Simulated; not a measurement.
# Pd2H8N4, r2SCAN: a self-consistent calculation at fixed positions

Program: an electronic-structure code (development build), plane waves with its own PAW datasets. The cell is a known structure type with other elements put in, at an estimated volume. It was generated, and needn't be a real material.

## Input

Lengths are in Å, energies in eV and positions fractional. Keys for the starting density, mixing and convergence are left out.

```yaml
crystal:
  lattice:
    - [4.461557, 0.0, 0.0]
    - [0.0, 4.461557, 0.0]
    - [0.0, 0.0, 6.504363]
  atoms:
    - { symbol: Pd, position: [0.0, 0.0, 0.0] }
    - { symbol: Pd, position: [0.5, 0.5, 0.5] }
    - { symbol: H, position: [0.2023, 0.2023, 0.0] }
    - { symbol: H, position: [0.2977, 0.7023, 0.5] }
    - { symbol: H, position: [0.7977, 0.7977, 0.0] }
    - { symbol: H, position: [0.7023, 0.2977, 0.5] }
    - { symbol: H, position: [0.0, 0.0, 0.1971] }
    - { symbol: H, position: [0.5, 0.5, 0.6971] }
    - { symbol: H, position: [0.5, 0.5, 0.3029] }
    - { symbol: H, position: [0.0, 0.0, 0.8029] }
    - { symbol: "N", position: [0.0, 0.5, 0.25] }
    - { symbol: "N", position: [0.0, 0.5, 0.75] }
    - { symbol: "N", position: [0.5, 0.0, 0.25] }
    - { symbol: "N", position: [0.5, 0.0, 0.75] }
kpoints:
  mp_grid: { grid: [4, 4, 3], shift: [0.0, 0.0, 0.5] }
magnetization:
  spin_polarized: false
scf:
  occupations: { method: fermi_dirac }
  lower_state_search: "off"
hamiltonian:
  pseudopotentials: { kind: paw }
  xc: r2scan
basis:
  ecutwfc: 500
```

## Result

- Free energy: -15597.4559 eV per cell, -1114.1040 eV per atom (its zero depends on the PAW datasets)
- Energy extrapolated to zero smearing: -15597.2496 eV per cell
- Valence electrons: 64
- k-points at the start of the run: 12
- Spin: not polarised

Electrons near each atom are the smooth valence density's integral over a sphere (radii in Å: Pd 1.40, H 0.66, N 1.02). The spheres may overlap, only waves up to 11 Å⁻¹ are summed, and the values aren't ionic charges.

| Atom | Electrons |
|---|---|
| Pd 1 | 18.61 |
| Pd 2 | 18.61 |
| H 3 | 0.93 |
| H 4 | 0.93 |
| H 5 | 0.93 |
| H 6 | 0.93 |
| H 7 | 0.93 |
| H 8 | 0.93 |
| H 9 | 0.93 |
| H 10 | 0.93 |
| N 11 | 4.15 |
| N 12 | 4.15 |
| N 13 | 4.15 |
| N 14 | 4.15 |

Long-wave Fourier components of the smooth valence density, as its integral over the cell times exp(-iG·r), in electrons:

| h k l | d, Å | Re | Im |
|---|---|---|---|
| 0 1 1 | 3.679 | 28.2 | 0.00 |
| 0 1 -1 | 3.679 | 28.2 | 0.00 |
| 1 0 1 | 3.679 | 28.2 | 0.00 |
| 1 0 -1 | 3.679 | 28.2 | 0.00 |
| 0 0 2 | 3.252 | 11.3 | 0.00 |
| 1 1 0 | 3.155 | 13.4 | 0.00 |
| 1 -1 0 | 3.155 | 13.4 | 0.00 |
| 1 1 1 | 2.838 | -2.20 | 0.00 |
| 1 1 -1 | 2.838 | -2.20 | 0.00 |
| 1 -1 1 | 2.838 | 2.20 | 0.00 |
| 1 -1 -1 | 2.838 | 2.20 | 0.00 |
| 1 1 2 | 2.264 | 25.4 | 0.00 |
| 1 1 -2 | 2.264 | 25.4 | 0.00 |
| 1 -1 2 | 2.264 | 25.4 | 0.00 |

This state isn't known to be the ground state.
